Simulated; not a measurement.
# CsNiF4C2, PBE: a self-consistent calculation at fixed positions

Program: an electronic-structure code (development build), plane waves with its own PAW datasets. The cell is a crystal's, with a point defect. It was generated, and needn't be a real material.

## Input

Lengths are in Å, energies in eV and positions fractional. Keys for the starting density, mixing and convergence are left out.

```yaml
crystal:
  lattice:
    - [1.873963, 3.305821, 0.001768]
    - [-1.89467, 3.317776, 0.007375]
    - [-0.016389, 0.015428, 11.095716]
  atoms:
    - { symbol: Cs, position: [0.984816, 0.03229, 0.50155] }
    - { symbol: Ni, position: [0.031236, 0.933006, 0.005031], spin: 2.0 }
    - { symbol: F, position: [0.661632, 0.61597, 0.383352] }
    - { symbol: F, position: [0.302202, 0.315809, 0.879604] }
    - { symbol: F, position: [0.679461, 0.651824, 0.121357] }
    - { symbol: F, position: [0.363353, 0.350935, 0.625657] }
    - { symbol: C, position: [0.690495, 0.647488, 0.243105] }
    - { symbol: C, position: [0.325307, 0.312923, 0.744716] }
kpoints:
  mp_grid: { grid: [6, 6, 2], shift: [0.0, 0.0, 0.0] }
magnetization:
  spin_polarized: true
  magnetic_field: 34.04
scf:
  occupations: { method: fermi_dirac }
hamiltonian:
  pseudopotentials: { kind: paw }
  xc: pbe
total_charge: 2
basis:
  ecutwfc: 420
```

## Result

- Free energy: -15236.5757 eV per cell, -1904.5720 eV per atom (its zero depends on the PAW datasets)
- Energy extrapolated to zero smearing: -15236.4943 eV per cell
- Valence electrons: 61
- k-points at the start of the run: 40
- Spin: collinear
- Total spin moment of the cell: about 1.0 μB

Electrons near each atom are the smooth valence density's integral over a sphere (radii in Å: Cs 1.40, Ni 1.38, F 0.96, C 1.06). The spheres may overlap, only waves up to 11 Å⁻¹ are summed, and the values aren't ionic charges. The spin moments are the program's own, from other spheres that don't overlap.

| Atom | Electrons | Spin moment, μB |
|---|---|---|
| Cs 1 | 6.79 | 0.01 |
| Ni 2 | 16.54 | 1.19 |
| F 3 | 6.69 | 0.00 |
| F 4 | 6.63 | 0.02 |
| F 5 | 6.74 | 0.01 |
| F 6 | 6.80 | 0.00 |
| C 7 | 3.81 | -0.06 |
| C 8 | 3.95 | -0.03 |

Long-wave Fourier components of the smooth valence density, as its integral over the cell times exp(-iG·r), in electrons:

| h k l | d, Å | Re | Im |
|---|---|---|---|
| 0 0 1 | 11.096 | 9.28 | -0.23 |
| 0 0 2 | 5.548 | 17.5 | -1.43 |
| 0 0 3 | 3.699 | 10.2 | -1.83 |
| 1 1 0 | 3.312 | 5.49 | 1.34 |
| 0 1 0 | 3.284 | 1.31 | 3.43 |
| 1 0 0 | 3.267 | 4.82 | -2.00 |
| 1 1 1 | 3.176 | -9.65 | 1.08 |
| 1 1 -1 | 3.171 | 23.2 | 4.70 |
| 0 1 1 | 3.153 | 26.6 | 7.58 |
| 0 1 -1 | 3.146 | -5.18 | 5.06 |
| 1 0 -1 | 3.135 | -4.81 | -2.91 |
| 1 0 1 | 3.133 | 28.5 | -4.43 |
| 1 1 2 | 2.847 | 19.8 | 0.46 |
| 1 1 -2 | 2.840 | 15.1 | 4.05 |

This state isn't known to be the ground state.
